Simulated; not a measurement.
# Cl8Ag2Au2, r2SCAN: a self-consistent calculation at fixed positions

Program: an electronic-structure code (development build), plane waves with its own PAW datasets. The cell is strained, with displaced atoms. It was generated, and needn't be a real material.

## Input

Lengths are in Å, energies in eV and positions fractional. Keys for the starting density, mixing and convergence are left out.

```yaml
crystal:
  lattice:
    - [-0.052124, 4.064803, 0.066655]
    - [3.079068, -1.981981, 5.65532]
    - [9.987019, 1.813915, -5.618086]
  atoms:
    - { symbol: Cl, position: [0.308395, 0.135818, 0.1562] }
    - { symbol: Cl, position: [0.80228, 0.325177, 0.349448] }
    - { symbol: Cl, position: [0.679357, 0.835819, 0.848689] }
    - { symbol: Cl, position: [0.132781, 0.614613, 0.662997] }
    - { symbol: Cl, position: [0.276734, 0.361269, 0.918637] }
    - { symbol: Cl, position: [0.32905, 0.150032, 0.577163] }
    - { symbol: Cl, position: [0.779638, 0.679806, 0.101526] }
    - { symbol: Cl, position: [0.681938, 0.837963, 0.429577] }
    - { symbol: Ag, position: [0.723358, 0.254179, 0.757089] }
    - { symbol: Ag, position: [0.213692, 0.773488, 0.248376] }
    - { symbol: Au, position: [0.987026, 0.00438, 0.025583] }
    - { symbol: Au, position: [0.542012, 0.530505, 0.498282] }
kpoints:
  mp_grid: { grid: [5, 3, 2], shift: [0.0, 0.5, 0.5] }
magnetization:
  spin_polarized: false
scf:
  occupations: { method: methfessel_paxton, width: 0.0454 }
  lower_state_search: "off"
hamiltonian:
  pseudopotentials: { kind: paw }
  xc: r2scan
basis:
  ecutwfc: 500
```

## Result

- Free energy: -50206.8947 eV per cell, -4183.9079 eV per atom (its zero depends on the PAW datasets)
- Energy extrapolated to zero smearing: -50206.8947 eV per cell
- Valence electrons: 132
- k-points at the start of the run: 15
- Spin: not polarised

Electrons near each atom are the smooth valence density's integral over a sphere (radii in Å: Cl 1.28, Ag 1.40, Au 1.40). The spheres may overlap, only waves up to 11 Å⁻¹ are summed, and the values aren't ionic charges.

| Atom | Electrons |
|---|---|
| Cl 1 | 6.38 |
| Cl 2 | 6.11 |
| Cl 3 | 6.09 |
| Cl 4 | 6.11 |
| Cl 5 | 6.09 |
| Cl 6 | 6.10 |
| Cl 7 | 6.24 |
| Cl 8 | 6.32 |
| Ag 9 | 17.78 |
| Ag 10 | 17.86 |
| Au 11 | 17.90 |
| Au 12 | 17.79 |

Long-wave Fourier components of the smooth valence density, as its integral over the cell times exp(-iG·r), in electrons:

| h k l | d, Å | Re | Im |
|---|---|---|---|
| 0 0 1 | 11.489 | 0.19 | -3.35 |
| 0 1 0 | 6.454 | 2.41 | 2.84 |
| 0 0 2 | 5.745 | 1.44 | -3.99 |
| 0 1 -1 | 5.678 | 0.98 | 5.11 |
| 0 1 1 | 5.578 | 55.9 | -10.1 |
| 0 1 -2 | 4.336 | -3.02 | 7.75 |
| 0 1 2 | 4.247 | 1.04 | -3.44 |
| 1 0 0 | 3.865 | -1.67 | 5.72 |
| 0 0 3 | 3.830 | -6.87 | -6.90 |
| 1 -1 0 | 3.823 | 7.19 | -8.72 |
| 1 0 1 | 3.811 | 5.44 | -10.9 |
| 1 -1 1 | 3.786 | 0.00 | -0.96 |
| 1 0 -1 | 3.531 | 44.4 | 4.28 |
| 1 -1 -1 | 3.487 | 16.3 | 5.56 |

This state isn't known to be the ground state.
